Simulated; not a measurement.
# Hf2Cd4, a composed functional: a self-consistent calculation at fixed positions

Program: an electronic-structure code (development build), plane waves with its own PAW datasets. The cell is a known structure type with other elements put in, then strained and with its atoms displaced. It was generated, and needn't be a real material.

## Input

Lengths are in Å, energies in eV and positions fractional. Keys for the starting density, mixing and convergence are left out.

```yaml
crystal:
  lattice:
    - [-0.073266, 4.177517, 4.183519]
    - [3.991011, -0.002967, 4.113219]
    - [4.006305, 4.122511, -0.018261]
  atoms:
    - { symbol: Hf, position: [0.090363, 0.009421, 0.925059] }
    - { symbol: Hf, position: [0.214934, 0.254911, 0.239655] }
    - { symbol: Cd, position: [0.61455, 0.592582, 0.69616] }
    - { symbol: Cd, position: [0.132497, 0.628372, 0.550974] }
    - { symbol: Cd, position: [0.59687, 0.643968, 0.13958] }
    - { symbol: Cd, position: [0.602098, 0.061437, 0.707473] }
kpoints:
  mp_grid: { grid: [4, 4, 4], shift: [0.0, 0.5, 0.5] }
magnetization:
  spin_polarized: false
scf:
  occupations: { method: fermi_dirac }
  lower_state_search: "off"
hamiltonian:
  pseudopotentials: { kind: paw }
  xc:
    exchange: { pbe: { weight: 1.0, kappa: 1.035, mu: 0.1984 } }
    correlation: pbesol
basis:
  ecutwfc: 420
```

## Result

- Free energy: -64417.1618 eV per cell, -10736.1936 eV per atom (its zero depends on the PAW datasets)
- Energy extrapolated to zero smearing: -64417.0514 eV per cell
- Valence electrons: 132
- k-points at the start of the run: 32
- Spin: not polarised

Electrons near each atom are the smooth valence density's integral over a sphere (radii in Å: Hf 1.40, Cd 1.40). The spheres may overlap, only waves up to 11 Å⁻¹ are summed, and the values aren't ionic charges.

| Atom | Electrons |
|---|---|
| Hf 1 | 23.78 |
| Hf 2 | 23.68 |
| Cd 3 | 18.91 |
| Cd 4 | 18.87 |
| Cd 5 | 18.97 |
| Cd 6 | 18.99 |

Long-wave Fourier components of the smooth valence density, as its integral over the cell times exp(-iG·r), in electrons:

| h k l | d, Å | Re | Im |
|---|---|---|---|
| 1 0 0 | 4.827 | -5.61 | -14.6 |
| 0 0 1 | 4.742 | 5.44 | 12.7 |
| 0 1 0 | 4.718 | 0.44 | 5.34 |
| 1 1 1 | 4.712 | -0.52 | -12.1 |
| 1 1 0 | 4.157 | -5.55 | -17.8 |
| 1 0 1 | 4.151 | -18.9 | -7.02 |
| 0 1 1 | 4.034 | 6.50 | 9.01 |
| 2 1 1 | 2.955 | 28.5 | -2.48 |
| 1 0 -1 | 2.926 | 23.0 | 5.54 |
| 0 1 -1 | 2.919 | 32.4 | -18.5 |
| 1 -1 0 | 2.913 | 30.9 | 1.66 |
| 1 1 2 | 2.873 | 28.2 | 23.5 |
| 1 2 1 | 2.864 | 32.7 | -2.80 |
| 2 1 0 | 2.526 | 18.8 | 16.0 |

This state isn't known to be the ground state.
